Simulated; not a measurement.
# CBr2, B3LYP: a self-consistent calculation at fixed positions

Program: an electronic-structure code (development build), plane waves with its own PAW datasets. The system is an isolated atom, molecule or cluster in a periodic box.

## Input

Lengths are in Å, energies in eV and positions fractional. Keys for the starting density, mixing and convergence are left out.

```yaml
crystal:
  lattice:
    - [10.529824, 0.0, 0.0]
    - [0.0, 8.948292, 0.0]
    - [0.0, 0.0, 7.821678]
  atoms:
    - { symbol: C, position: [0.445483706, 0.399210723, 0.487622936], spin: 2.0 }
    - { symbol: Br, position: [0.362341241, 0.600789277, 0.50795108], spin: 0.0 }
    - { symbol: Br, position: [0.637658759, 0.431729795, 0.512377064], spin: 0.0 }
kpoints:
  mp_grid: { grid: [1, 1, 1], shift: [0, 0, 0] }
magnetization:
  spin_polarized: true
scf:
  occupations: { method: gaussian, width: 0.0465 }
hamiltonian:
  pseudopotentials: { kind: paw }
  xc: b3lyp
basis:
  ecutwfc: 420
```

## Result

- Free energy: -5836.5693 eV per cell, -1945.5231 eV per atom (its zero depends on the PAW datasets)
- Valence electrons: 18
- k-points at the start of the run: 1
- Spin: collinear, with every site's spin moment under 0.01 μB

Electrons near each atom are the smooth valence density's integral over a sphere (radii in Å: C 1.06, Br 1.40). The spheres may overlap, only waves up to 11 Å⁻¹ are summed, and the values aren't ionic charges.

| Atom | Electrons |
|---|---|
| C 1 | 3.21 |
| Br 2 | 6.04 |
| Br 3 | 6.02 |

Long-wave Fourier components of the smooth valence density, as its integral over the cell times exp(-iG·r), in electrons:

| h k l | d, Å | Re | Im |
|---|---|---|---|
| 1 0 0 | 10.530 | -12.0 | -1.25 |
| 0 1 0 | 8.948 | -13.7 | -1.13 |
| 0 0 1 | 7.822 | -15.8 | 0.48 |
| 1 1 0 | 6.819 | 12.8 | 1.81 |
| 1 -1 0 | 6.819 | 5.39 | -0.78 |
| 1 0 1 | 6.279 | 10.3 | 0.93 |
| 1 0 -1 | 6.279 | 10.8 | 1.37 |
| 0 1 1 | 5.889 | 11.9 | 0.67 |
| 0 1 -1 | 5.889 | 12.2 | 1.46 |
| 2 0 0 | 5.265 | 0.82 | 1.93 |
| 1 1 1 | 5.140 | -10.9 | -1.23 |
| 1 1 -1 | 5.140 | -11.6 | -2.18 |
| 1 -1 1 | 5.140 | -4.80 | 0.61 |
| 1 -1 -1 | 5.140 | -4.87 | 0.81 |

This state isn't known to be the ground state.
